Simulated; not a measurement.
# Cs2O6N2, PBE: a self-consistent calculation at fixed positions

Program: an electronic-structure code (development build), plane waves with its own PAW datasets. The cell is a known structure type with other elements put in, then strained and with its atoms displaced. It was generated, and needn't be a real material.

## Input

Lengths are in Å, energies in eV and positions fractional. Keys for the starting density, mixing and convergence are left out.

```yaml
crystal:
  lattice:
    - [5.740015, 0.013967, 0.009981]
    - [0.012769, 5.247762, -0.005633]
    - [0.00845, -0.005217, 4.886912]
  atoms:
    - { symbol: Cs, position: [0.995703, 0.493434, 0.596262] }
    - { symbol: Cs, position: [0.50142, 0.997235, 0.381691] }
    - { symbol: O, position: [0.014073, 0.998661, 0.271157] }
    - { symbol: O, position: [0.507828, 0.503437, 0.748417] }
    - { symbol: O, position: [0.196157, 0.002024, 0.877818] }
    - { symbol: O, position: [0.821624, 0.998883, 0.876098] }
    - { symbol: O, position: [0.691839, 0.499931, 0.117084] }
    - { symbol: O, position: [0.2937, 0.5127, 0.126067] }
    - { symbol: "N", position: [0.008618, 0.99606, 0.994947] }
    - { symbol: "N", position: [0.504733, 0.499863, 0.005313] }
kpoints:
  mp_grid: { grid: [3, 4, 4], shift: [0.0, 0.5, 0.5] }
magnetization:
  spin_polarized: false
scf:
  occupations: { method: gaussian, width: 0.2263 }
  lower_state_search: "off"
hamiltonian:
  pseudopotentials: { kind: paw }
  xc: pbe
basis:
  ecutwfc: 420
```

## Result

- Free energy: -15508.0107 eV per cell, -1550.8011 eV per atom (its zero depends on the PAW datasets)
- Energy extrapolated to zero smearing: -15508.0107 eV per cell
- Valence electrons: 64
- k-points at the start of the run: 24
- Spin: not polarised

Electrons near each atom are the smooth valence density's integral over a sphere (radii in Å: Cs 1.40, O 0.95, N 1.02). The spheres may overlap, only waves up to 11 Å⁻¹ are summed, and the values aren't ionic charges.

| Atom | Electrons |
|---|---|
| Cs 1 | 6.75 |
| Cs 2 | 6.75 |
| O 3 | 5.82 |
| O 4 | 5.99 |
| O 5 | 6.06 |
| O 6 | 6.04 |
| O 7 | 6.08 |
| O 8 | 5.80 |
| N 9 | 6.71 |
| N 10 | 6.64 |

Long-wave Fourier components of the smooth valence density, as the integral over the cell of the density times exp(-iG·r), in electrons:

| h k l | d, Å | Re | Im |
|---|---|---|---|
| 1 0 0 | 5.740 | 0.78 | -0.54 |
| 0 1 0 | 5.248 | 0.02 | 0.52 |
| 0 0 1 | 4.887 | 13.5 | -0.56 |
| 1 1 0 | 3.882 | 15.3 | -1.47 |
| 1 -1 0 | 3.864 | 14.7 | -0.75 |
| 1 0 1 | 3.727 | -1.43 | 0.25 |
| 1 0 -1 | 3.715 | 0.37 | -0.80 |
| 0 1 -1 | 3.580 | -0.67 | 1.55 |
| 0 1 1 | 3.572 | 0.06 | -0.72 |
| 1 1 1 | 3.041 | 15.0 | 0.27 |
| 1 1 -1 | 3.039 | 14.2 | -0.76 |
| 1 -1 1 | 3.037 | 14.4 | 0.59 |
| 1 -1 -1 | 3.025 | 14.0 | -1.65 |
| 2 0 0 | 2.870 | 6.34 | -1.45 |

This state isn't known to be the ground state.
